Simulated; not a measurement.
# Cd5As4, r2SCAN: a self-consistent calculation at fixed positions

Program: an electronic-structure code (development build), plane waves with its own PAW datasets. The system is an isolated atom, molecule or cluster in a periodic box.

## Input

Lengths are in Å, energies in eV and positions fractional. Keys for the starting density, mixing and convergence are left out.

```yaml
crystal:
  lattice:
    - [12.734887, 0.0, 0.0]
    - [0.0, 12.734887, 0.0]
    - [0.0, 0.0, 12.734887]
  atoms:
    - { symbol: Cd, position: [0.314880329, 0.314880329, 0.5] }
    - { symbol: As, position: [0.5, 0.314880329, 0.382683542] }
    - { symbol: Cd, position: [0.685119671, 0.314880329, 0.5] }
    - { symbol: Cd, position: [0.314880329, 0.685119671, 0.5] }
    - { symbol: Cd, position: [0.5, 0.5, 0.5] }
    - { symbol: As, position: [0.314880329, 0.5, 0.617316458] }
    - { symbol: As, position: [0.5, 0.685119671, 0.382683542] }
    - { symbol: Cd, position: [0.685119671, 0.685119671, 0.5] }
    - { symbol: As, position: [0.685119671, 0.5, 0.617316458] }
kpoints:
  mp_grid: { grid: [1, 1, 1], shift: [0.0, 0.0, 0.0] }
magnetization:
  spin_polarized: false
scf:
  occupations: { method: fermi_dirac }
  lower_state_search: "off"
hamiltonian:
  pseudopotentials: { kind: paw }
  xc: r2scan
basis:
  ecutwfc: 500
```

## Result

- Free energy: -60790.9538 eV per cell, -6754.5504 eV per atom (its zero depends on the PAW datasets)
- Energy extrapolated to zero smearing: -60790.8203 eV per cell
- Valence electrons: 160
- k-points at the start of the run: 1
- Spin: not polarised

Electrons near each atom are the smooth valence density's integral over a sphere (radii in Å: Cd 1.40, As 1.40). The spheres may overlap, only waves up to 11 Å⁻¹ are summed, and the values aren't ionic charges.

| Atom | Electrons |
|---|---|
| Cd 1 | 18.57 |
| As 2 | 13.75 |
| Cd 3 | 18.57 |
| Cd 4 | 18.57 |
| Cd 5 | 18.70 |
| As 6 | 13.75 |
| As 7 | 13.75 |
| Cd 8 | 18.57 |
| As 9 | 13.75 |

Long-wave Fourier components of the smooth valence density, as its integral over the cell times exp(-iG·r), in electrons:

| h k l | d, Å | Re | Im |
|---|---|---|---|
| 0 0 1 | 12.735 | -140 | 0.00 |
| 0 1 0 | 12.735 | -91.4 | 0.00 |
| 1 0 0 | 12.735 | -91.4 | 0.00 |
| 0 1 1 | 9.005 | 78.6 | -11.8 |
| 0 1 -1 | 9.005 | 78.6 | 11.8 |
| 1 0 1 | 9.005 | 78.6 | 11.8 |
| 1 0 -1 | 9.005 | 78.6 | -11.8 |
| 1 1 0 | 9.005 | 53.4 | 0.00 |
| 1 -1 0 | 9.005 | 53.4 | 0.00 |
| 1 1 1 | 7.353 | -46.3 | 0.00 |
| 1 1 -1 | 7.353 | -46.3 | 0.00 |
| 1 -1 1 | 7.353 | -46.3 | 0.00 |
| 1 -1 -1 | 7.353 | -46.3 | 0.00 |
| 0 0 2 | 6.367 | 95.2 | 0.00 |

This state isn't known to be the ground state.
